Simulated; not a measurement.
# Tm4Pt4, PBE: a self-consistent calculation at fixed positions

Program: an electronic-structure code (development build), plane waves with its own PAW datasets. The cell is a known structure type with other elements put in, then strained and with its atoms displaced. It was generated, and needn't be a real material.

## Input

Lengths are in Å, energies in eV and positions fractional. Keys for the starting density, mixing and convergence are left out.

```yaml
crystal:
  lattice:
    - [6.959238, 0.092759, 0.005056]
    - [0.054639, 4.127091, 0.091319]
    - [0.004405, 0.135067, 5.908857]
  atoms:
    - { symbol: Tm, position: [0.170979, 0.2528, 0.137423] }
    - { symbol: Tm, position: [0.333248, 0.749036, 0.64658] }
    - { symbol: Tm, position: [0.668873, 0.264806, 0.346219] }
    - { symbol: Tm, position: [0.840911, 0.74589, 0.85775] }
    - { symbol: Pt, position: [0.050663, 0.242785, 0.602441] }
    - { symbol: Pt, position: [0.451815, 0.760605, 0.100677] }
    - { symbol: Pt, position: [0.540761, 0.252405, 0.898976] }
    - { symbol: Pt, position: [0.957903, 0.739489, 0.386337] }
kpoints:
  mp_grid: { grid: [3, 5, 3], shift: [0.0, 0.5, 0.0] }
magnetization:
  spin_polarized: false
scf:
  occupations: { method: fermi_dirac }
hamiltonian:
  pseudopotentials: { kind: paw }
  xc: pbe
basis:
  ecutwfc: 420
```

## Result

- Free energy: -101744.1552 eV per cell, -12718.0194 eV per atom (its zero depends on the PAW datasets)
- Energy extrapolated to zero smearing: -101743.3697 eV per cell
- Valence electrons: 164
- k-points at the start of the run: 23
- Spin: not polarised

Electrons near each atom are the smooth valence density's integral over a sphere (radii in Å: Tm 1.40, Pt 1.40). The spheres may overlap, only waves up to 11 Å⁻¹ are summed, and the values aren't ionic charges.

| Atom | Electrons |
|---|---|
| Tm 1 | 21.00 |
| Tm 2 | 21.00 |
| Tm 3 | 20.98 |
| Tm 4 | 20.94 |
| Pt 5 | 17.23 |
| Pt 6 | 17.30 |
| Pt 7 | 17.28 |
| Pt 8 | 17.23 |

Long-wave Fourier components of the smooth valence density, as its integral over the cell times exp(-iG·r), in electrons:

| h k l | d, Å | Re | Im |
|---|---|---|---|
| 1 0 0 | 6.957 | 0.52 | -2.24 |
| 0 0 1 | 5.904 | 2.99 | -0.99 |
| 1 0 1 | 4.503 | -18.1 | 0.09 |
| 1 0 -1 | 4.500 | -22.2 | -0.25 |
| 0 1 0 | 4.123 | -2.19 | 0.03 |
| 1 1 0 | 3.589 | -0.41 | -0.88 |
| 1 -1 0 | 3.506 | -0.36 | -3.33 |
| 2 0 0 | 3.479 | 7.33 | 1.34 |
| 0 1 1 | 3.454 | -22.5 | 0.86 |
| 0 1 -1 | 3.311 | 24.7 | -1.86 |
| 1 1 1 | 3.122 | -24.9 | 2.04 |
| 1 -1 -1 | 3.066 | 24.7 | -1.98 |
| 1 1 -1 | 3.014 | -24.8 | 2.05 |
| 2 0 1 | 2.998 | -28.2 | 2.88 |

This state isn't known to be the ground state.
